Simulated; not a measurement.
# O4Na2Tl2, a composed functional: a self-consistent calculation at fixed positions

Program: an electronic-structure code (development build), plane waves with its own PAW datasets. The cell is strained, with displaced atoms. It was generated, and needn't be a real material.

## Input

Lengths are in Å, energies in eV and positions fractional. Keys for the starting density, mixing and convergence are left out.

```yaml
crystal:
  lattice:
    - [4.961243, 2.862439, -0.017094]
    - [-1.666841, 2.885117, -0.003344]
    - [1.64246, 0.94129, 5.411809]
  atoms:
    - { symbol: O, position: [0.293577, 0.474728, 0.716123] }
    - { symbol: O, position: [0.666212, 0.997412, 0.78502] }
    - { symbol: O, position: [0.280739, 0.000168, 0.311534] }
    - { symbol: O, position: [0.777382, 0.481145, 0.250857] }
    - { symbol: Na, position: [0.946929, 0.53421, 0.493624] }
    - { symbol: Na, position: [0.572323, 0.029566, 0.44301] }
    - { symbol: Tl, position: [0.983858, 0.064302, 0.029031] }
    - { symbol: Tl, position: [0.538845, 0.645208, 0.994545] }
kpoints:
  mp_grid: { grid: [4, 5, 4], shift: [0.5, 0.5, 0.5] }
magnetization:
  spin_polarized: false
scf:
  occupations: { method: fermi_dirac, width: 0.041 }
  lower_state_search: "off"
hamiltonian:
  pseudopotentials: { kind: paw }
  xc: { exchange: r2scan, correlation: pbesol }
basis:
  ecutwfc: 500
```

## Result

- Free energy: -28198.6408 eV per cell, -3524.8301 eV per atom (its zero depends on the PAW datasets)
- Energy extrapolated to zero smearing: -28198.6407 eV per cell
- Valence electrons: 68
- k-points at the start of the run: 40
- Spin: not polarised

Electrons near each atom are the smooth valence density's integral over a sphere (radii in Å: O 0.95, Na 1.40, Tl 1.40). The spheres may overlap, only waves up to 11 Å⁻¹ are summed, and the values aren't ionic charges.

| Atom | Electrons |
|---|---|
| O 1 | 5.45 |
| O 2 | 5.97 |
| O 3 | 5.55 |
| O 4 | 5.80 |
| Na 5 | 8.67 |
| Na 6 | 8.98 |
| Tl 7 | 11.32 |
| Tl 8 | 12.13 |

Long-wave Fourier components of the smooth valence density, as the integral over the cell of the density times exp(-iG·r), in electrons:

| h k l | d, Å | Re | Im |
|---|---|---|---|
| 0 0 1 | 5.417 | 2.81 | -4.47 |
| 1 0 0 | 5.412 | -3.89 | 8.86 |
| 1 0 1 | 4.668 | 1.72 | -2.21 |
| 0 1 0 | 3.332 | 2.52 | 1.96 |
| 1 0 -1 | 3.323 | -2.58 | 4.40 |
| 0 1 -1 | 2.841 | 3.40 | 5.25 |
| 1 1 0 | 2.837 | -5.71 | -5.27 |
| 1 -1 0 | 2.837 | -3.49 | 4.68 |
| 0 1 1 | 2.836 | 1.59 | -0.20 |
| 1 0 2 | 2.820 | 2.09 | -1.52 |
| 2 0 1 | 2.817 | 8.09 | -3.31 |
| 1 -1 1 | 2.714 | 6.58 | 13.3 |
| 1 1 1 | 2.710 | 4.66 | -8.34 |
| 0 0 2 | 2.709 | 8.17 | 6.01 |

This state isn't known to be the ground state.
